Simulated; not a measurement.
# Ti2Pr2Ge2, PBE: a self-consistent calculation at fixed positions

Program: an electronic-structure code (development build), plane waves with its own PAW datasets. The cell is disordered. It was generated, and needn't be a real material.

## Input

Lengths are in Å, energies in eV and positions fractional. Keys for the starting density, mixing and convergence are left out.

```yaml
crystal:
  lattice:
    - [5.711997, -0.284091, -1.465422]
    - [0.952333, 5.443633, 0.320808]
    - [-0.273971, 0.578895, 4.877348]
  atoms:
    - { symbol: Ti, position: [0.166035, 0.473643, 0.919518] }
    - { symbol: Ti, position: [0.694313, 0.967915, 0.384376] }
    - { symbol: Pr, position: [0.242885, 0.983383, 0.599466] }
    - { symbol: Pr, position: [0.541296, 0.456908, 0.535477] }
    - { symbol: Ge, position: [0.666078, 0.662564, 0.036442] }
    - { symbol: Ge, position: [0.94582, 0.932556, 0.96984] }
kpoints:
  mp_grid: { grid: [3, 4, 4], shift: [0.5, 0.0, 0.5] }
magnetization:
  spin_polarized: false
scf:
  occupations: { method: fermi_dirac }
  lower_state_search: "off"
hamiltonian:
  pseudopotentials: { kind: paw }
  xc: pbe
basis:
  ecutwfc: 420
```

## Result

- Free energy: -27456.4167 eV per cell, -4576.0694 eV per atom (its zero depends on the PAW datasets)
- Energy extrapolated to zero smearing: -27455.9862 eV per cell
- Valence electrons: 78
- k-points at the start of the run: 24
- Spin: not polarised

Electrons near each atom are the smooth valence density's integral over a sphere (radii in Å: Ti 1.40, Pr 1.40, Ge 1.40). The spheres may overlap, only waves up to 11 Å⁻¹ are summed, and the values aren't ionic charges.

| Atom | Electrons |
|---|---|
| Ti 1 | 10.56 |
| Ti 2 | 10.78 |
| Pr 3 | 10.55 |
| Pr 4 | 10.58 |
| Ge 5 | 13.14 |
| Ge 6 | 13.04 |

Long-wave Fourier components of the smooth valence density, as its integral over the cell times exp(-iG·r), in electrons:

| h k l | d, Å | Re | Im |
|---|---|---|---|
| 1 0 0 | 5.545 | -2.10 | 8.25 |
| 0 1 0 | 5.386 | 5.01 | 14.3 |
| 0 0 1 | 4.583 | 8.43 | 4.88 |
| 1 0 -1 | 4.293 | 3.37 | -1.37 |
| 1 1 0 | 4.227 | 1.73 | 4.50 |
| 0 1 1 | 3.912 | -5.46 | 8.62 |
| 1 -1 0 | 3.580 | 22.7 | 4.19 |
| 1 -1 -1 | 3.471 | 7.09 | 8.22 |
| 1 1 -1 | 3.254 | -7.14 | -1.47 |
| 0 1 -1 | 3.181 | -10.1 | 14.6 |
| 1 0 1 | 3.071 | 26.7 | 9.14 |
| 1 1 1 | 2.978 | -3.39 | 7.34 |
| 2 0 -1 | 2.818 | 5.45 | -3.51 |
| 2 0 0 | 2.772 | -6.43 | -15.3 |

This state isn't known to be the ground state.
